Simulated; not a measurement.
# Ag2AsKO4, PBE: a self-consistent calculation at fixed positions

Program: an electronic-structure code (development build), plane waves with its own PAW datasets. The cell is a slab in vacuum. It was generated, and needn't be a real material.

## Input

Lengths are in Å, energies in eV and positions fractional. Keys for the starting density, mixing and convergence are left out.

```yaml
crystal:
  lattice:
    - [5.599187, 0.0, 0.0]
    - [-2.261599, 5.010031, 0.0]
    - [0.0, 0.0, 20.78483385]
  atoms:
    - { symbol: Ag, position: [0.70053, 0.299539, 0.41289148] }
    - { symbol: Ag, position: [0.977439, 0.988335, 0.52181563] }
    - { symbol: As, position: [0.632872, 0.358215, 0.58034538] }
    - { symbol: K, position: [0.350542, 0.647548, 0.4686298] }
    - { symbol: O, position: [0.304066, 0.342926, 0.58710853] }
    - { symbol: O, position: [0.236224, 0.099421, 0.42155401] }
    - { symbol: O, position: [0.778568, 0.525067, 0.51253413] }
    - { symbol: O, position: [0.599606, 0.023958, 0.57470639] }
kpoints:
  mp_grid: { grid: [4, 4, 1], shift: [0.0, 0.5, 0.0] }
magnetization:
  spin_polarized: false
scf:
  occupations: { method: fermi_dirac }
hamiltonian:
  pseudopotentials: { kind: paw }
  xc: pbe
basis:
  ecutwfc: 420
```

## Result

- Free energy: -23837.7070 eV per cell, -2979.7134 eV per atom (its zero depends on the PAW datasets)
- Energy extrapolated to zero smearing: -23837.6381 eV per cell
- Valence electrons: 86
- k-points at the start of the run: 8
- Spin: not polarised

Electrons near each atom are the smooth valence density's integral over a sphere (radii in Å: Ag 1.40, As 1.40, K 1.40, O 0.95). The spheres may overlap, only waves up to 11 Å⁻¹ are summed, and the values aren't ionic charges.

| Atom | Electrons |
|---|---|
| Ag 1 | 17.78 |
| Ag 2 | 17.78 |
| As 3 | 15.32 |
| K 4 | 7.83 |
| O 5 | 5.52 |
| O 6 | 5.33 |
| O 7 | 5.70 |
| O 8 | 5.56 |

Long-wave Fourier components of the smooth valence density, as its integral over the cell times exp(-iG·r), in electrons:

| h k l | d, Å | Re | Im |
|---|---|---|---|
| 0 0 1 | 20.785 | -78.0 | 1.76 |
| 0 0 2 | 10.392 | 56.5 | -3.68 |
| 0 0 3 | 6.928 | -28.5 | 5.76 |
| 0 0 4 | 5.196 | 2.18 | -7.78 |
| 1 0 0 | 5.103 | -6.33 | 19.0 |
| 0 1 0 | 5.010 | 0.76 | -26.1 |
| 1 0 1 | 4.956 | 4.19 | -18.3 |
| 1 0 -1 | 4.956 | 3.59 | -15.0 |
| 0 1 1 | 4.870 | -2.93 | 21.5 |
| 0 1 -1 | 4.870 | -0.42 | 21.4 |
| 1 -1 0 | 4.660 | 3.03 | -19.3 |
| 1 0 2 | 4.581 | 2.93 | 12.8 |
| 1 0 -2 | 4.581 | 2.17 | 8.23 |
| 1 -1 1 | 4.547 | -5.60 | 23.5 |

This state isn't known to be the ground state.
